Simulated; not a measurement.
# Os5Hf5, a composed functional: a self-consistent calculation at fixed positions

Program: an electronic-structure code (development build), plane waves with its own PAW datasets. The cell is a slab in vacuum. It was generated, and needn't be a real material.

## Input

Lengths are in Å, energies in eV and positions fractional. Keys for the starting density, mixing and convergence are left out.

```yaml
crystal:
  lattice:
    - [3.293764, 0.0, 0.0]
    - [0.015036, -3.283542, 0.0]
    - [0.0, 0.0, 31.70632497]
  atoms:
    - { symbol: Os, position: [0.502157, 0.542587, 0.26808531] }
    - { symbol: Os, position: [0.489232, 0.445974, 0.3754437] }
    - { symbol: Os, position: [0.543969, 0.471147, 0.47863029] }
    - { symbol: Os, position: [0.549922, 0.466554, 0.57839147] }
    - { symbol: Os, position: [0.559015, 0.472538, 0.68345345] }
    - { symbol: Hf, position: [0.061214, 0.059779, 0.32463396] }
    - { symbol: Hf, position: [0.015343, 0.991567, 0.42242154] }
    - { symbol: Hf, position: [0.990528, 0.960548, 0.52736139] }
    - { symbol: Hf, position: [0.026611, 0.966689, 0.63274875] }
    - { symbol: Hf, position: [0.04258, 0.998622, 0.73191469] }
kpoints:
  mp_grid: { grid: [6, 6, 1], shift: [0.0, 0.5, 0.0] }
magnetization:
  spin_polarized: false
scf:
  occupations: { method: fermi_dirac, width: 0.0781 }
  lower_state_search: "off"
hamiltonian:
  pseudopotentials: { kind: paw }
  xc: { exchange: { rpbe: 0.32, b88: 0.68 }, correlation: lyp }
efield:
  axis: 3
  dipole_correction: true
basis:
  ecutwfc: 420
```

## Result

- Free energy: -135696.6272 eV per cell, -13569.6627 eV per atom (its zero depends on the PAW datasets)
- Energy extrapolated to zero smearing: -135696.5643 eV per cell
- Valence electrons: 210
- k-points at the start of the run: 18
- Spin: not polarised

Electrons near each atom are the smooth valence density's integral over a sphere (radii in Å: Os 1.40, Hf 1.40). The spheres may overlap, only waves up to 11 Å⁻¹ are summed, and the values aren't ionic charges.

| Atom | Electrons |
|---|---|
| Os 1 | 14.48 |
| Os 2 | 15.11 |
| Os 3 | 14.92 |
| Os 4 | 14.90 |
| Os 5 | 14.98 |
| Hf 6 | 24.21 |
| Hf 7 | 24.22 |
| Hf 8 | 24.26 |
| Hf 9 | 24.15 |
| Hf 10 | 24.02 |

Long-wave Fourier components of the smooth valence density, as its integral over the cell times exp(-iG·r), in electrons:

| h k l | d, Å | Re | Im |
|---|---|---|---|
| 0 0 1 | 31.706 | -130 | 7.01 |
| 0 0 2 | 15.853 | -5.97 | 0.61 |
| 0 0 3 | 10.569 | 43.4 | -9.07 |
| 0 0 4 | 7.927 | 4.34 | 1.64 |
| 0 0 5 | 6.341 | -24.5 | 9.64 |
| 0 0 6 | 5.284 | -3.62 | -5.49 |
| 0 0 7 | 4.529 | 13.5 | -3.67 |
| 0 0 8 | 3.963 | 8.34 | -7.18 |
| 0 0 9 | 3.523 | -12.0 | 32.9 |
| 1 0 0 | 3.294 | 41.5 | -6.60 |
| 0 1 0 | 3.284 | 41.4 | -3.67 |
| 1 0 1 | 3.276 | -31.4 | 15.1 |
| 1 0 -1 | 3.276 | -21.5 | -15.5 |
| 0 1 1 | 3.266 | -32.5 | 16.0 |

This state isn't known to be the ground state.
